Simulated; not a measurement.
# Pt3Ce3Mg3, PBE: a self-consistent calculation at fixed positions

Program: an electronic-structure code (development build), plane waves with its own PAW datasets. The cell is strained, with displaced atoms. It was generated, and needn't be a real material.

## Input

Lengths are in Å, energies in eV and positions fractional. Keys for the starting density, mixing and convergence are left out.

```yaml
crystal:
  lattice:
    - [7.737358, 0.141737, -0.126557]
    - [-3.745931, 6.6959, 0.148488]
    - [-0.069365, 0.053928, 4.090952]
  atoms:
    - { symbol: Pt, position: [0.031422, 0.017356, 0.016582] }
    - { symbol: Ce, position: [0.406554, 0.00182, 0.987935] }
    - { symbol: Ce, position: [0.593859, 0.61842, 0.994604] }
    - { symbol: Ce, position: [0.995023, 0.389001, 0.964068] }
    - { symbol: Mg, position: [0.790217, 0.000711, 0.514815] }
    - { symbol: Mg, position: [0.214735, 0.231956, 0.475984] }
    - { symbol: Mg, position: [0.01031, 0.794651, 0.504103] }
    - { symbol: Pt, position: [0.702644, 0.319939, 0.473778] }
    - { symbol: Pt, position: [0.346148, 0.686861, 0.535833] }
kpoints:
  mp_grid: { grid: [3, 3, 5], shift: [0.0, 0.5, 0.0] }
magnetization:
  spin_polarized: false
scf:
  occupations: { method: fermi_dirac }
  lower_state_search: "off"
hamiltonian:
  pseudopotentials: { kind: paw }
  xc: pbe
basis:
  ecutwfc: 420
```

## Result

- Free energy: -63073.7069 eV per cell, -7008.1897 eV per atom (its zero depends on the PAW datasets)
- Energy extrapolated to zero smearing: -63073.3338 eV per cell
- Valence electrons: 120
- k-points at the start of the run: 23
- Spin: not polarised

Electrons near each atom are the smooth valence density's integral over a sphere (radii in Å: Pt 1.40, Ce 1.40, Mg 1.40). The spheres may overlap, only waves up to 11 Å⁻¹ are summed, and the values aren't ionic charges.

| Atom | Electrons |
|---|---|
| Pt 1 | 17.16 |
| Ce 2 | 9.31 |
| Ce 3 | 9.29 |
| Ce 4 | 9.36 |
| Mg 5 | 9.14 |
| Mg 6 | 9.18 |
| Mg 7 | 9.13 |
| Pt 8 | 16.92 |
| Pt 9 | 16.95 |

Long-wave Fourier components of the smooth valence density, as its integral over the cell times exp(-iG·r), in electrons:

| h k l | d, Å | Re | Im |
|---|---|---|---|
| 1 0 0 | 6.821 | 8.95 | -1.35 |
| 0 1 0 | 6.762 | 10.8 | -1.60 |
| 1 -1 0 | 6.606 | 2.65 | 4.27 |
| 0 0 1 | 4.088 | -16.8 | 1.44 |
| 1 1 0 | 3.958 | 27.4 | -10.7 |
| 2 -1 0 | 3.865 | 25.4 | -9.92 |
| 1 -2 0 | 3.833 | 25.3 | -5.77 |
| 1 -1 -1 | 3.544 | 18.4 | 0.77 |
| 0 1 1 | 3.541 | 3.72 | -2.61 |
| 1 0 -1 | 3.533 | 5.24 | -2.15 |
| 1 0 1 | 3.481 | 9.73 | -4.90 |
| 0 1 -1 | 3.458 | 13.9 | 0.57 |
| 1 -1 1 | 3.413 | 8.45 | -5.97 |
| 2 0 0 | 3.410 | 0.72 | -0.34 |

This state isn't known to be the ground state.
